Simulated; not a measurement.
# IO6ReBa2, PBE: a self-consistent calculation at fixed positions

Program: an electronic-structure code (development build), plane waves with its own PAW datasets. The cell is a known structure type with other elements put in, then strained and with its atoms displaced. It was generated, and needn't be a real material.

## Input

Lengths are in Å, energies in eV and positions fractional. Keys for the starting density, mixing and convergence are left out.

```yaml
crystal:
  lattice:
    - [0.027917, 4.141065, 4.146228]
    - [4.372457, -0.039196, 4.21334]
    - [4.443755, 4.279475, -0.110493]
  atoms:
    - { symbol: I, position: [0.503656, 0.490289, 0.510377] }
    - { symbol: O, position: [0.726693, 0.264877, 0.263989] }
    - { symbol: O, position: [0.301481, 0.703677, 0.251521] }
    - { symbol: O, position: [0.24503, 0.754066, 0.777077] }
    - { symbol: O, position: [0.784553, 0.233167, 0.747184] }
    - { symbol: O, position: [0.257458, 0.236279, 0.745575] }
    - { symbol: O, position: [0.731835, 0.783912, 0.224796] }
    - { symbol: Re, position: [0.998627, 0.994531, 0.015334] }
    - { symbol: Ba, position: [0.23371, 0.264838, 0.274799] }
    - { symbol: Ba, position: [0.741462, 0.783, 0.728117] }
kpoints:
  mp_grid: { grid: [4, 4, 4], shift: [0.0, 0.0, 0.0] }
magnetization:
  spin_polarized: false
scf:
  occupations: { method: fermi_dirac }
  lower_state_search: "off"
hamiltonian:
  pseudopotentials: { kind: paw }
  xc: pbe
basis:
  ecutwfc: 420
```

## Result

- Free energy: -33683.0868 eV per cell, -3368.3087 eV per atom (its zero depends on the PAW datasets)
- Energy extrapolated to zero smearing: -33682.9597 eV per cell
- Valence electrons: 88
- k-points at the start of the run: 36
- Spin: not polarised

Electrons near each atom are the smooth valence density's integral over a sphere (radii in Å: I 1.40, O 0.95, Re 1.40, Ba 1.40). The spheres may overlap, only waves up to 11 Å⁻¹ are summed, and the values aren't ionic charges.

| Atom | Electrons |
|---|---|
| I 1 | 15.23 |
| O 2 | 5.62 |
| O 3 | 5.67 |
| O 4 | 5.59 |
| O 5 | 5.64 |
| O 6 | 5.64 |
| O 7 | 5.63 |
| Re 8 | 13.58 |
| Ba 9 | 7.35 |
| Ba 10 | 7.35 |

Long-wave Fourier components of the smooth valence density, as its integral over the cell times exp(-iG·r), in electrons:

| h k l | d, Å | Re | Im |
|---|---|---|---|
| 0 0 1 | 5.072 | -2.67 | -0.16 |
| 0 1 0 | 4.963 | -0.75 | -0.81 |
| 1 1 1 | 4.896 | 0.09 | -0.33 |
| 1 0 0 | 4.854 | -3.52 | 0.50 |
| 0 1 1 | 4.393 | 22.7 | 5.54 |
| 1 1 0 | 4.232 | 22.6 | 1.59 |
| 1 0 1 | 4.226 | 22.7 | 0.84 |
| 1 1 2 | 3.081 | 16.3 | 1.20 |
| 1 0 -1 | 3.062 | 16.0 | -1.97 |
| 0 1 -1 | 3.055 | 16.4 | 1.68 |
| 1 2 1 | 3.034 | 15.9 | 1.14 |
| 1 -1 0 | 3.012 | 16.6 | 4.10 |
| 2 1 1 | 2.930 | 15.7 | 1.09 |
| 0 1 2 | 2.665 | -0.64 | -0.45 |

This state isn't known to be the ground state.
